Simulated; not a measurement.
# Pr2O2I2, a composed functional: a self-consistent calculation at fixed positions

Program: an electronic-structure code (development build), plane waves with its own PAW datasets. The cell is strained, with displaced atoms. It was generated, and needn't be a real material.

## Input

Lengths are in Å, energies in eV and positions fractional. Keys for the starting density, mixing and convergence are left out.

```yaml
crystal:
  lattice:
    - [4.207357, 0.160004, 0.002429]
    - [0.160004, 4.100604, -0.043184]
    - [0.005448, -0.096832, 9.0777]
  atoms:
    - { symbol: Pr, position: [0.001954, 0.472146, 0.127544] }
    - { symbol: Pr, position: [0.491756, 0.005417, 0.873425] }
    - { symbol: O, position: [0.006622, 0.057799, 0.981231] }
    - { symbol: O, position: [0.495866, 0.517484, 0.975904] }
    - { symbol: I, position: [0.990917, 0.489432, 0.674667] }
    - { symbol: I, position: [0.511966, 0.038269, 0.329925] }
kpoints:
  mp_grid: { grid: [4, 5, 2], shift: [0.5, 0.5, 0.5] }
magnetization:
  spin_polarized: false
scf:
  occupations: { method: fermi_dirac }
  lower_state_search: "off"
hamiltonian:
  pseudopotentials: { kind: paw }
  xc:
    exchange: { pbe: { weight: 1.0, kappa: 0.888, mu: 0.2431 } }
    correlation: { pbe: { weight: 1.0, beta: 0.0458 } }
basis:
  ecutwfc: 420
```

## Result

- Free energy: -30189.8316 eV per cell, -5031.6386 eV per atom (its zero depends on the PAW datasets)
- Energy extrapolated to zero smearing: -30189.3564 eV per cell
- Valence electrons: 72
- k-points at the start of the run: 20
- Spin: not polarised

Electrons near each atom are the smooth valence density's integral over a sphere (radii in Å: Pr 1.40, O 0.95, I 1.40). The spheres may overlap, only waves up to 11 Å⁻¹ are summed, and the values aren't ionic charges.

| Atom | Electrons |
|---|---|
| Pr 1 | 10.48 |
| Pr 2 | 10.53 |
| O 3 | 5.73 |
| O 4 | 5.70 |
| I 5 | 15.15 |
| I 6 | 15.13 |

Long-wave Fourier components of the smooth valence density, as its integral over the cell times exp(-iG·r), in electrons:

| h k l | d, Å | Re | Im |
|---|---|---|---|
| 0 0 1 | 9.076 | 12.8 | 1.79 |
| 0 0 2 | 4.538 | -4.87 | 3.29 |
| 1 0 0 | 4.198 | 0.05 | 0.81 |
| 0 1 0 | 4.091 | -0.59 | -6.80 |
| 1 0 1 | 3.814 | 0.70 | 9.20 |
| 1 0 -1 | 3.807 | -0.17 | -12.1 |
| 0 1 -1 | 3.760 | 2.11 | 10.2 |
| 0 1 1 | 3.700 | -2.70 | -11.3 |
| 1 0 2 | 3.085 | -0.36 | -30.3 |
| 1 0 -2 | 3.078 | -0.62 | 28.0 |
| 0 1 -2 | 3.071 | -0.42 | -27.4 |
| 1 1 0 | 3.049 | -22.6 | -1.32 |
| 0 0 3 | 3.025 | 20.2 | 2.82 |
| 0 1 2 | 3.007 | 1.43 | 28.1 |

This state isn't known to be the ground state.
